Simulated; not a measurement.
# KTaGa3, PBE: a self-consistent calculation at fixed positions

Program: an electronic-structure code (development build), plane waves with its own PAW datasets. The cell is a known structure type with other elements put in, at an estimated volume. It was generated, and needn't be a real material.

## Input

Lengths are in Å, energies in eV and positions fractional. Keys for the starting density, mixing and convergence are left out.

```yaml
crystal:
  lattice:
    - [4.48468, 0.0, 0.0]
    - [0.0, 4.48468, 0.0]
    - [0.0, 0.0, 4.48468]
  atoms:
    - { symbol: K, position: [0.0, 0.0, 0.0] }
    - { symbol: Ta, position: [0.5, 0.5, 0.5] }
    - { symbol: Ga, position: [0.5, 0.5, 0.0] }
    - { symbol: Ga, position: [0.0, 0.5, 0.5] }
    - { symbol: Ga, position: [0.5, 0.0, 0.5] }
kpoints:
  mp_grid: { grid: [4, 4, 4], shift: [0.0, 0.0, 0.0] }
magnetization:
  spin_polarized: false
scf:
  occupations: { method: gaussian, width: 0.018 }
  lower_state_search: "off"
hamiltonian:
  pseudopotentials: { kind: paw }
  xc: pbe
basis:
  ecutwfc: 420
```

## Result

- Free energy: -22813.2297 eV per cell, -4562.6459 eV per atom (its zero depends on the PAW datasets)
- Energy extrapolated to zero smearing: -22813.2293 eV per cell
- Valence electrons: 61
- k-points at the start of the run: 10
- Spin: not polarised

Electrons near each atom are the smooth valence density's integral over a sphere (radii in Å: K 1.40, Ta 1.40, Ga 1.40). The spheres may overlap, only waves up to 11 Å⁻¹ are summed, and the values aren't ionic charges.

| Atom | Electrons |
|---|---|
| K 1 | 8.11 |
| Ta 2 | 12.49 |
| Ga 3 | 12.70 |
| Ga 4 | 12.70 |
| Ga 5 | 12.70 |

Long-wave Fourier components of the smooth valence density, as its integral over the cell times exp(-iG·r), in electrons:

| h k l | d, Å | Re | Im |
|---|---|---|---|
| 0 0 1 | 4.485 | -13.7 | 0.00 |
| 0 1 0 | 4.485 | -13.7 | 0.00 |
| 1 0 0 | 4.485 | -13.7 | 0.00 |
| 0 1 1 | 3.171 | 3.11 | 0.00 |
| 0 1 -1 | 3.171 | 3.11 | 0.00 |
| 1 0 1 | 3.171 | 3.11 | 0.00 |
| 1 0 -1 | 3.171 | 3.11 | 0.00 |
| 1 1 0 | 3.171 | 3.11 | 0.00 |
| 1 -1 0 | 3.171 | 3.11 | 0.00 |
| 1 1 1 | 2.589 | 23.8 | 0.00 |
| 1 1 -1 | 2.589 | 23.8 | 0.00 |
| 1 -1 1 | 2.589 | 23.8 | 0.00 |
| 1 -1 -1 | 2.589 | 23.8 | 0.00 |
| 0 0 2 | 2.242 | 30.4 | 0.00 |

This state isn't known to be the ground state.
